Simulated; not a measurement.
# HCd2Ce, PBE: a self-consistent calculation at fixed positions

Program: an electronic-structure code (development build), plane waves with its own PAW datasets. The cell is a known structure type with other elements put in, then strained and with its atoms displaced. It was generated, and needn't be a real material.

## Input

Lengths are in Å, energies in eV and positions fractional. Keys for the starting density, mixing and convergence are left out.

```yaml
crystal:
  lattice:
    - [-0.000349, 3.071901, 3.073619]
    - [3.075675, -0.002446, 3.075715]
    - [3.072946, 3.071268, 0.000284]
  atoms:
    - { symbol: H, position: [0.939972, 0.089631, 0.944656] }
    - { symbol: Cd, position: [0.264412, 0.274141, 0.225535] }
    - { symbol: Cd, position: [0.690955, 0.760948, 0.727964] }
    - { symbol: Ce, position: [0.482778, 0.486545, 0.528979] }
kpoints:
  mp_grid: { grid: [5, 5, 5], shift: [0.0, 0.5, 0.0] }
magnetization:
  spin_polarized: true
scf:
  occupations: { method: gaussian, width: 0.1099 }
hamiltonian:
  pseudopotentials: { kind: paw }
  xc: pbe
basis:
  ecutwfc: 420
```

## Result

- Free energy: -23093.5183 eV per cell, -5773.3796 eV per atom (its zero depends on the PAW datasets)
- Energy extrapolated to zero smearing: -23093.5057 eV per cell
- Valence electrons: 53
- k-points at the start of the run: 63
- Spin: collinear, with every site's spin moment under 0.01 μB

Electrons near each atom are the smooth valence density's integral over a sphere (radii in Å: H 0.66, Cd 1.40, Ce 1.40). The spheres may overlap, only waves up to 11 Å⁻¹ are summed, and the values aren't ionic charges.

| Atom | Electrons |
|---|---|
| H 1 | 0.52 |
| Cd 2 | 19.40 |
| Cd 3 | 19.43 |
| Ce 4 | 10.09 |

Long-wave Fourier components of the smooth valence density, as its integral over the cell times exp(-iG·r), in electrons:

| h k l | d, Å | Re | Im |
|---|---|---|---|
| 0 1 0 | 3.552 | -6.51 | -0.77 |
| 1 0 0 | 3.549 | -11.9 | -1.32 |
| 1 1 1 | 3.549 | 2.46 | 1.44 |
| 0 0 1 | 3.548 | -4.91 | 1.38 |
| 1 1 0 | 3.075 | -20.9 | 0.03 |
| 0 1 1 | 3.075 | -21.9 | -1.59 |
| 1 0 1 | 3.073 | -20.3 | -7.51 |
| 1 2 1 | 2.175 | 21.7 | 1.28 |
| 1 -1 0 | 2.175 | 21.6 | 5.35 |
| 0 1 -1 | 2.174 | 21.8 | -4.94 |
| 1 0 -1 | 2.173 | 22.1 | 0.49 |
| 2 1 1 | 2.173 | 19.3 | 6.01 |
| 1 1 2 | 2.172 | 20.9 | 6.07 |
| 0 2 1 | 1.855 | 0.55 | -0.31 |

This state isn't known to be the ground state. An open f shell has many self-consistent states, and a run often ends in a higher one.
